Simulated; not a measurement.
# K2OsF5, PBE with spin-orbit coupling: a self-consistent calculation at fixed positions

Program: an electronic-structure code (development build), plane waves with its own PAW datasets. The cell is a known structure type with other elements put in, at an estimated volume. It was generated, and needn't be a real material.

## Input

Lengths are in Å, energies in eV and positions fractional. Keys for the starting density, mixing and convergence are left out.

```yaml
crystal:
  lattice:
    - [5.879613, 0.0, 0.0]
    - [0.0, 5.879613, 0.0]
    - [0.0, 0.0, 3.64605]
  atoms:
    - { symbol: K, position: [0.0, 0.5, 0.5] }
    - { symbol: K, position: [0.5, 0.0, 0.5] }
    - { symbol: Os, position: [0.0, 0.0, 0.0], spin: 2, spin_axis: [0.0, 0.0, 1.0] }
    - { symbol: F, position: [0.0, 0.0, 0.5] }
    - { symbol: F, position: [0.219, 0.219, 0.0] }
    - { symbol: F, position: [0.781, 0.219, 0.0] }
    - { symbol: F, position: [0.781, 0.781, 0.0] }
    - { symbol: F, position: [0.219, 0.781, 0.0] }
kpoints:
  mp_grid: { grid: [3, 3, 5], shift: [0.5, 0.5, 0.0] }
magnetization:
  noncollinear: true
  spin_orbit: true
scf:
  occupations: { method: fermi_dirac }
hamiltonian:
  pseudopotentials: { kind: paw_fr }
  xc: pbe
basis:
  ecutwfc: 420
```

## Result

- Free energy: -18530.3836 eV per cell, -2316.2979 eV per atom (its zero depends on the PAW datasets)
- Energy extrapolated to zero smearing: -18530.3455 eV per cell
- Valence electrons: 69
- k-points at the start of the run: 9
- Spin: spinor wavefunctions
- Total spin moment of the cell: about (0.0, 0.0, 0.3) μB

Electrons near each atom are the smooth valence density's integral over a sphere (radii in Å: K 1.40, Os 1.40, F 0.96). The spheres may overlap, only waves up to 11 Å⁻¹ are summed, and the values aren't ionic charges. The spin moments are the program's own, under a smooth weight round each atom that overlaps its neighbours', so an atom can show some of a neighbour's spin and they needn't add up to the total.

| Atom | Electrons | Spin moment (x, y, z), μB |
|---|---|---|
| K 1 | 7.85 | 0.00, 0.00, 0.00 |
| K 2 | 7.85 | 0.00, 0.00, 0.00 |
| Os 3 | 17.15 | 0.00, 0.00, 0.17 |
| F 4 | 7.00 | 0.00, 0.00, 0.04 |
| F 5 | 6.85 | 0.00, 0.00, 0.03 |
| F 6 | 6.85 | 0.00, 0.00, 0.03 |
| F 7 | 6.85 | 0.00, 0.00, 0.03 |
| F 8 | 6.85 | 0.00, 0.00, 0.03 |

Long-wave Fourier components of the smooth valence density, as its integral over the cell times exp(-iG·r), in electrons:

| h k l | d, Å | Re | Im |
|---|---|---|---|
| 0 1 0 | 5.880 | 25.2 | 0.00 |
| 1 0 0 | 5.880 | 25.2 | 0.00 |
| 1 1 0 | 4.157 | 5.88 | 0.00 |
| 1 -1 0 | 4.157 | 5.88 | 0.00 |
| 0 0 1 | 3.646 | 17.1 | 0.00 |
| 0 1 1 | 3.099 | 8.11 | 0.00 |
| 0 1 -1 | 3.099 | 8.11 | 0.00 |
| 1 0 1 | 3.099 | 8.11 | 0.00 |
| 1 0 -1 | 3.099 | 8.11 | 0.00 |
| 0 2 0 | 2.940 | 4.01 | 0.00 |
| 2 0 0 | 2.940 | 4.01 | 0.00 |
| 1 1 1 | 2.741 | 13.2 | 0.00 |
| 1 1 -1 | 2.741 | 13.2 | 0.00 |
| 1 -1 1 | 2.741 | 13.2 | 0.00 |

This state isn't known to be the ground state.
